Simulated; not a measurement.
# Ir3Ti3Ge3, r2SCAN: a self-consistent calculation at fixed positions

Program: an electronic-structure code (development build), plane waves with its own PAW datasets. The cell is a known structure type with other elements put in, at an estimated volume. It was generated, and needn't be a real material.

## Input

Lengths are in Å, energies in eV and positions fractional. Keys for the starting density, mixing and convergence are left out.

```yaml
crystal:
  lattice:
    - [6.557525, 0.0, 0.0]
    - [-3.278762, 5.678987, 0.0]
    - [0.0, 0.0, 3.674319]
  atoms:
    - { symbol: Ir, position: [0.2585, 0.0, 0.5] }
    - { symbol: Ir, position: [0.7415, 0.7415, 0.5] }
    - { symbol: Ir, position: [0.0, 0.2585, 0.5] }
    - { symbol: Ti, position: [0.5863, 0.0, 0.0] }
    - { symbol: Ti, position: [0.4137, 0.4137, 0.0] }
    - { symbol: Ti, position: [0.0, 0.5863, 0.0] }
    - { symbol: Ge, position: [0.33333, 0.66667, 0.5] }
    - { symbol: Ge, position: [0.66667, 0.33333, 0.5] }
    - { symbol: Ge, position: [0.0, 0.0, 0.0] }
kpoints:
  mp_grid: { grid: [3, 3, 5], shift: [0.0, 0.0, 0.0] }
magnetization:
  spin_polarized: false
scf:
  occupations: { method: fermi_dirac }
  lower_state_search: "off"
hamiltonian:
  pseudopotentials: { kind: paw }
  xc: r2scan
basis:
  ecutwfc: 500
```

## Result

- Free energy: -56274.8017 eV per cell, -6252.7557 eV per atom (its zero depends on the PAW datasets)
- Energy extrapolated to zero smearing: -56274.6685 eV per cell
- Valence electrons: 129
- k-points at the start of the run: 9
- Spin: not polarised

Electrons near each atom are the smooth valence density's integral over a sphere (radii in Å: Ir 1.40, Ti 1.40, Ge 1.40). The spheres may overlap, only waves up to 11 Å⁻¹ are summed, and the values aren't ionic charges.

| Atom | Electrons |
|---|---|
| Ir 1 | 16.25 |
| Ir 2 | 16.25 |
| Ir 3 | 16.25 |
| Ti 4 | 10.86 |
| Ti 5 | 10.86 |
| Ti 6 | 10.86 |
| Ge 7 | 13.64 |
| Ge 8 | 13.64 |
| Ge 9 | 13.72 |

Long-wave Fourier components of the smooth valence density, as the integral over the cell of the density times exp(-iG·r), in electrons:

| h k l | d, Å | Re | Im |
|---|---|---|---|
| 1 0 0 | 5.679 | 5.67 | 0.00 |
| 0 1 0 | 5.679 | 5.67 | 0.00 |
| 1 -1 0 | 5.679 | 5.67 | 0.00 |
| 0 0 1 | 3.674 | -21.0 | 0.00 |
| 1 1 0 | 3.279 | 8.87 | -8.05 |
| 2 -1 0 | 3.279 | 8.87 | 8.05 |
| 1 -2 0 | 3.279 | 8.87 | -8.05 |
| 0 1 1 | 3.085 | 5.27 | 0.00 |
| 0 1 -1 | 3.085 | 5.27 | 0.00 |
| 1 0 1 | 3.085 | 5.27 | 0.00 |
| 1 0 -1 | 3.085 | 5.27 | 0.00 |
| 1 -1 1 | 3.085 | 5.27 | 0.00 |
| 1 -1 -1 | 3.085 | 5.27 | 0.00 |
| 2 0 0 | 2.840 | 3.95 | 0.00 |

This state isn't known to be the ground state.
